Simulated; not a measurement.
# NdSn3, a composed functional: a self-consistent calculation at fixed positions

Program: an electronic-structure code (development build), plane waves with its own PAW datasets. The cell is strained, with displaced atoms. It was generated, and needn't be a real material.

## Input

Lengths are in Å, energies in eV and positions fractional. Keys for the starting density, mixing and convergence are left out.

```yaml
crystal:
  lattice:
    - [4.656378, 0.011913, 0.034069]
    - [0.011913, 4.885495, 0.07294]
    - [0.034069, 0.07294, 4.55402]
  atoms:
    - { symbol: Nd, position: [0.978328, 0.998774, 0.072134] }
    - { symbol: Sn, position: [0.026116, 0.507061, 0.481656] }
    - { symbol: Sn, position: [0.504063, 0.008542, 0.508187] }
    - { symbol: Sn, position: [0.505672, 0.502611, 0.027279] }
kpoints:
  mp_grid: { grid: [4, 4, 4], shift: [0.5, 0.5, 0.5] }
magnetization:
  spin_polarized: false
scf:
  occupations: { method: fermi_dirac }
  lower_state_search: "off"
hamiltonian:
  pseudopotentials: { kind: paw }
  xc: { exchange: pbe, correlation: pbe }
basis:
  ecutwfc: 420
```

## Result

- Free energy: -25403.8938 eV per cell, -6350.9734 eV per atom (its zero depends on the PAW datasets)
- Energy extrapolated to zero smearing: -25403.6362 eV per cell
- Valence electrons: 56
- k-points at the start of the run: 32
- Spin: not polarised

Electrons near each atom are the smooth valence density's integral over a sphere (radii in Å: Nd 1.40, Sn 1.40). The spheres may overlap, only waves up to 11 Å⁻¹ are summed, and the values aren't ionic charges.

| Atom | Electrons |
|---|---|
| Nd 1 | 11.64 |
| Sn 2 | 12.27 |
| Sn 3 | 12.27 |
| Sn 4 | 12.23 |

Long-wave Fourier components of the smooth valence density, as the integral over the cell of the density times exp(-iG·r), in electrons:

| h k l | d, Å | Re | Im |
|---|---|---|---|
| 0 1 0 | 4.884 | -0.91 | 0.17 |
| 1 0 0 | 4.656 | -1.22 | 0.26 |
| 0 0 1 | 4.552 | -2.11 | -6.80 |
| 0 1 1 | 3.382 | -2.06 | -0.03 |
| 1 1 0 | 3.378 | -1.38 | 3.19 |
| 1 -1 0 | 3.362 | -1.52 | 1.61 |
| 0 1 -1 | 3.280 | -2.37 | 0.54 |
| 1 0 1 | 3.279 | -1.76 | -0.74 |
| 1 0 -1 | 3.231 | -2.44 | 5.44 |
| 1 1 1 | 2.755 | 27.8 | -5.13 |
| 1 -1 -1 | 2.718 | 26.7 | 3.12 |
| 1 -1 1 | 2.691 | 27.2 | -3.39 |
| 1 1 -1 | 2.672 | 26.0 | 1.47 |
| 0 2 0 | 2.442 | 24.6 | -1.45 |

This state isn't known to be the ground state. Spin polarisation was switched off, and a magnetic state may lie much lower.
